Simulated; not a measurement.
# La2Mo2C3, PBEsol: a self-consistent calculation at fixed positions

Program: an electronic-structure code (development build), plane waves with its own PAW datasets. The cell is disordered. It was generated, and needn't be a real material.

## Input

Lengths are in Å, energies in eV and positions fractional. Keys for the starting density, mixing and convergence are left out.

```yaml
crystal:
  lattice:
    - [4.13021, -0.018061, -0.2637]
    - [1.026091, 5.09767, 0.469683]
    - [-0.118397, -0.668903, 5.297053]
  atoms:
    - { symbol: La, position: [0.976596, 0.847995, 0.334548] }
    - { symbol: La, position: [0.23816, 0.299817, 0.082952] }
    - { symbol: Mo, position: [0.318968, 0.77711, 0.85453] }
    - { symbol: Mo, position: [0.722194, 0.402815, 0.466643] }
    - { symbol: C, position: [0.730558, 0.181033, 0.843784] }
    - { symbol: C, position: [0.079749, 0.135252, 0.67974] }
    - { symbol: C, position: [0.23902, 0.379039, 0.556377] }
kpoints:
  mp_grid: { grid: [5, 4, 4], shift: [0.5, 0.5, 0.0] }
magnetization:
  spin_polarized: false
scf:
  occupations: { method: fermi_dirac, width: 0.082 }
  lower_state_search: "off"
hamiltonian:
  pseudopotentials: { kind: paw }
  xc: pbesol
basis:
  ecutwfc: 420
```

## Result

- Free energy: -22849.3368 eV per cell, -3264.1910 eV per atom (its zero depends on the PAW datasets)
- Energy extrapolated to zero smearing: -22849.2520 eV per cell
- Valence electrons: 62
- k-points at the start of the run: 40
- Spin: not polarised

Electrons near each atom are the smooth valence density's integral over a sphere (radii in Å: La 1.40, Mo 1.40, C 1.06). The spheres may overlap, only waves up to 11 Å⁻¹ are summed, and the values aren't ionic charges.

| Atom | Electrons |
|---|---|
| La 1 | 8.56 |
| La 2 | 8.72 |
| Mo 3 | 12.57 |
| Mo 4 | 13.04 |
| C 5 | 3.53 |
| C 6 | 4.04 |
| C 7 | 3.82 |

Long-wave Fourier components of the smooth valence density, as its integral over the cell times exp(-iG·r), in electrons:

| h k l | d, Å | Re | Im |
|---|---|---|---|
| 0 0 1 | 5.320 | -4.08 | 3.09 |
| 0 1 0 | 5.129 | -4.08 | -4.20 |
| 1 0 0 | 4.053 | 3.10 | -5.96 |
| 0 1 -1 | 3.734 | 9.64 | 2.26 |
| 0 1 1 | 3.652 | 4.59 | 8.11 |
| 1 1 0 | 3.509 | 11.8 | -4.89 |
| 1 0 -1 | 3.355 | -10.2 | -8.20 |
| 1 0 1 | 3.108 | 1.93 | -16.7 |
| 1 1 -1 | 3.049 | -10.0 | -3.97 |
| 1 -1 0 | 2.929 | -2.85 | -3.14 |
| 1 1 1 | 2.823 | 2.88 | 7.01 |
| 0 0 2 | 2.660 | 4.21 | 8.15 |
| 1 -1 -1 | 2.616 | 2.58 | 14.7 |
| 0 2 0 | 2.564 | -8.59 | 11.2 |

This state isn't known to be the ground state.
